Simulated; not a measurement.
# SbFe2Na3O6, a composed functional: a self-consistent calculation at fixed positions

Program: an electronic-structure code (development build), plane waves with its own PAW datasets. The cell is strained, with displaced atoms. It was generated, and needn't be a real material.

## Input

Lengths are in Å, energies in eV and positions fractional. Keys for the starting density, mixing and convergence are left out.

```yaml
crystal:
  lattice:
    - [2.739589, 4.728786, 0.002597]
    - [2.761746, -4.74159, -0.00817]
    - [1.845001, -0.010557, -5.545325]
  atoms:
    - { symbol: Sb, position: [0.991569, 0.00789, 0.005423] }
    - { symbol: Fe, position: [0.648441, 0.322719, 0.007421] }
    - { symbol: Fe, position: [0.327444, 0.663814, 0.005308] }
    - { symbol: Na, position: [0.510488, 0.513057, 0.502628] }
    - { symbol: Na, position: [0.835415, 0.15706, 0.508302] }
    - { symbol: Na, position: [0.17116, 0.836111, 0.494477] }
    - { symbol: O, position: [0.615731, 0.91496, 0.219061] }
    - { symbol: O, position: [0.070393, 0.377469, 0.790697] }
    - { symbol: O, position: [0.372132, 0.054454, 0.802458] }
    - { symbol: O, position: [0.934865, 0.620665, 0.207645] }
    - { symbol: O, position: [0.735949, 0.7329, 0.797363] }
    - { symbol: O, position: [0.254708, 0.246418, 0.197981] }
kpoints:
  mp_grid: { grid: [4, 4, 3], shift: [0.0, 0.0, 0.0] }
magnetization:
  spin_polarized: false
scf:
  occupations: { method: fermi_dirac }
  lower_state_search: "off"
hamiltonian:
  pseudopotentials: { kind: paw }
  xc: { exchange: rpbe, correlation: pbe }
basis:
  ecutwfc: 420
```

## Result

- Free energy: -23345.1959 eV per cell, -1945.4330 eV per atom (its zero depends on the PAW datasets)
- Energy extrapolated to zero smearing: -23345.1493 eV per cell
- Valence electrons: 110
- k-points at the start of the run: 26
- Spin: not polarised

Electrons near each atom are the smooth valence density's integral over a sphere (radii in Å: Sb 1.40, Fe 1.40, Na 1.40, O 0.95). The spheres may overlap, only waves up to 11 Å⁻¹ are summed, and the values aren't ionic charges.

| Atom | Electrons |
|---|---|
| Sb 1 | 13.61 |
| Fe 2 | 15.45 |
| Fe 3 | 15.46 |
| Na 4 | 8.43 |
| Na 5 | 8.38 |
| Na 6 | 8.38 |
| O 7 | 5.68 |
| O 8 | 5.67 |
| O 9 | 5.64 |
| O 10 | 5.64 |
| O 11 | 5.62 |
| O 12 | 5.68 |

Long-wave Fourier components of the smooth valence density, as its integral over the cell times exp(-iG·r), in electrons:

| h k l | d, Å | Re | Im |
|---|---|---|---|
| 0 0 1 | 5.543 | 26.0 | -1.40 |
| 1 -1 0 | 4.735 | 1.45 | 1.07 |
| 0 1 0 | 4.577 | 0.32 | 0.59 |
| 1 0 0 | 4.563 | -1.80 | -0.60 |
| 0 1 1 | 4.142 | -0.23 | -2.29 |
| 1 0 1 | 4.125 | -2.01 | -1.36 |
| 1 -1 -1 | 3.604 | -0.71 | -0.50 |
| 1 -1 1 | 3.596 | -2.37 | -0.44 |
| 0 1 -1 | 3.127 | -3.77 | -1.58 |
| 1 0 -1 | 3.125 | -3.67 | -1.60 |
| 0 0 2 | 2.772 | 27.3 | -2.01 |
| 0 1 2 | 2.732 | -4.27 | 0.11 |
| 1 0 2 | 2.726 | -3.55 | -0.74 |
| 1 1 1 | 2.715 | 9.86 | 2.45 |

This state isn't known to be the ground state.
